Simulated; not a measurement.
# Ba2MnTeO6, PBE +U: a self-consistent calculation at fixed positions

Program: an electronic-structure code (development build), plane waves with its own PAW datasets. The cell is a slab in vacuum. It was generated, and needn't be a real material.

## Input

Lengths are in Å, energies in eV and positions fractional. Keys for the starting density, mixing and convergence are left out.

```yaml
crystal:
  lattice:
    - [5.630811, 0.0, 0.0]
    - [-2.544372, -4.860841, 0.0]
    - [0.0, 0.0, 14.535796]
  atoms:
    - { symbol: Ba, position: [0.519699, 0.46263, 0.283602] }
    - { symbol: Ba, position: [0.870749, 0.120848, 0.125012] }
    - { symbol: Mn, position: [0.193644, 0.795469, 0.211149], spin: 4.5 }
    - { symbol: Te, position: [0.529316, 0.439713, 0.038727] }
    - { symbol: O, position: [0.985534, 0.968065, 0.295232] }
    - { symbol: O, position: [0.372734, 0.156639, 0.106901] }
    - { symbol: O, position: [0.384551, 0.613317, 0.114675] }
    - { symbol: O, position: [0.011277, 0.43481, 0.289412] }
    - { symbol: O, position: [0.537192, 0.95483, 0.293758] }
    - { symbol: O, position: [0.832377, 0.620909, 0.107194] }
kpoints:
  mp_grid: { grid: [4, 4, 1], shift: [0.0, 0.5, 0.0] }
magnetization:
  spin_polarized: true
scf:
  occupations: { method: cold, width: 0.0567 }
hamiltonian:
  pseudopotentials: { kind: paw }
  xc: pbe
  hubbard:
    projectors: all-electron-ortho-atomic
    sites: [{ species: Mn, l: d, u_eff: 6.58 }]
basis:
  ecutwfc: 420
```

## Result

- Free energy: -26178.5921 eV per cell, -2617.8592 eV per atom (its zero depends on the PAW datasets)
- Energy extrapolated to zero smearing: -26178.5915 eV per cell
- Valence electrons: 87
- k-points at the start of the run: 8
- Spin: collinear
- Total spin moment of the cell: about 3.0 μB

Electrons near each atom are the smooth valence density's integral over a sphere (radii in Å: Ba 1.40, Mn 1.40, Te 1.40, O 0.95). The spheres may overlap, only waves up to 11 Å⁻¹ are summed, and the values aren't ionic charges. The spin moments are the program's own, from other spheres that don't overlap.

| Atom | Electrons | Spin moment, μB |
|---|---|---|
| Ba 1 | 7.39 | 0.01 |
| Ba 2 | 7.42 | 0.01 |
| Mn 3 | 14.08 | 4.06 |
| Te 4 | 15.48 | 0.01 |
| O 5 | 5.39 | -0.65 |
| O 6 | 5.90 | 0.01 |
| O 7 | 5.74 | 0.00 |
| O 8 | 5.43 | -0.57 |
| O 9 | 5.44 | -0.54 |
| O 10 | 5.78 | 0.01 |

Eigenvalues of the Hubbard occupation matrices (spin up; spin down):

- Mn 3 3d: 0.95 0.95 0.99 1.00 1.00; 0.03 0.03 0.04 0.08 0.09

Long-wave Fourier components of the smooth valence density, as the integral over the cell of the density times exp(-iG·r), in electrons:

| h k l | d, Å | Re | Im |
|---|---|---|---|
| 0 0 1 | 14.536 | 32.1 | -62.6 |
| 0 0 2 | 7.268 | -18.7 | -25.9 |
| 1 0 0 | 4.989 | -9.46 | -5.60 |
| 0 1 0 | 4.861 | -9.01 | 5.02 |
| 0 0 3 | 4.845 | 4.29 | -1.44 |
| 1 -1 0 | 4.753 | 5.02 | -10.6 |
| 1 0 1 | 4.718 | -19.3 | -0.55 |
| 1 0 -1 | 4.718 | -4.42 | 0.23 |
| 0 1 1 | 4.610 | -3.03 | -2.28 |
| 0 1 -1 | 4.610 | -19.9 | -2.11 |
| 1 -1 1 | 4.518 | 4.76 | -5.01 |
| 1 -1 -1 | 4.518 | 14.8 | -12.7 |
| 1 0 2 | 4.113 | -18.0 | 14.6 |
| 1 0 -2 | 4.113 | -10.1 | 4.66 |

This state isn't known to be the ground state.
